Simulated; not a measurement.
# CuCrO2, a composed functional: a self-consistent calculation at fixed positions

Program: an electronic-structure code (development build), plane waves with its own PAW datasets. The cell is a known structure type with other elements put in, then strained and with its atoms displaced. It was generated, and needn't be a real material.

## Input

Lengths are in Å, energies in eV and positions fractional. Keys for the starting density, mixing and convergence are left out.

```yaml
crystal:
  lattice:
    - [0.673104, -2.779703, -0.002569]
    - [0.680008, -1.30593, -2.39903]
    - [5.432821, 2.837089, 0.020223]
  atoms:
    - { symbol: Cu, position: [0.023116, 0.95551, 0.979979], spin: 1.0 }
    - { symbol: Cr, position: [0.015819, 0.514796, 0.509044], spin: 3.0 }
    - { symbol: O, position: [0.215987, 0.87474, 0.349572] }
    - { symbol: O, position: [0.680764, 0.212523, 0.672913] }
kpoints:
  mp_grid: { grid: [7, 7, 3], shift: [0, 0, 0] }
magnetization:
  spin_polarized: true
scf:
  occupations: { method: fermi_dirac }
hamiltonian:
  pseudopotentials: { kind: paw }
  xc: { exchange: pbesol, correlation: pbesol, exx: { coeff: 0.338 } }
basis:
  ecutwfc: 420
```

## Result

- Free energy: -11087.8909 eV per cell, -2771.9727 eV per atom (its zero depends on the PAW datasets)
- Energy extrapolated to zero smearing: -11087.8909 eV per cell
- Valence electrons: 45
- k-points at the start of the run: 74
- Spin: collinear
- Total spin moment of the cell: about 3.0 μB

Electrons near each atom are the smooth valence density's integral over a sphere (radii in Å: Cu 1.40, Cr 1.40, O 0.95). The spheres may overlap, only waves up to 11 Å⁻¹ are summed, and the values aren't ionic charges. The spin moments are the program's own, from other spheres that don't overlap.

| Atom | Electrons | Spin moment, μB |
|---|---|---|
| Cu 1 | 18.59 | 0.02 |
| Cr 2 | 15.42 | 2.11 |
| O 3 | 5.88 | 0.02 |
| O 4 | 5.98 | 0.04 |

Long-wave Fourier components of the smooth valence density, as its integral over the cell times exp(-iG·r), in electrons:

| h k l | d, Å | Re | Im |
|---|---|---|---|
| 0 0 1 | 5.887 | -0.80 | 3.29 |
| 0 0 2 | 2.943 | 19.2 | 3.17 |
| 1 0 -1 | 2.442 | 11.1 | -0.47 |
| 1 1 0 | 2.439 | 11.4 | 3.61 |
| 0 1 0 | 2.399 | 8.17 | 3.29 |
| 1 1 -1 | 2.376 | 21.2 | -0.88 |
| 1 0 0 | 2.365 | 19.7 | -2.86 |
| 0 1 1 | 2.341 | 22.8 | 2.67 |
| 1 0 -2 | 2.160 | 13.3 | -7.18 |
| 1 1 1 | 2.148 | 12.5 | 1.48 |
| 0 1 -1 | 2.118 | 12.5 | 2.90 |
| 1 1 -2 | 2.024 | -0.54 | -1.90 |
| 1 0 1 | 2.010 | 0.34 | -0.41 |
| 0 1 2 | 2.005 | -2.21 | 9.69 |

This state isn't known to be the ground state.
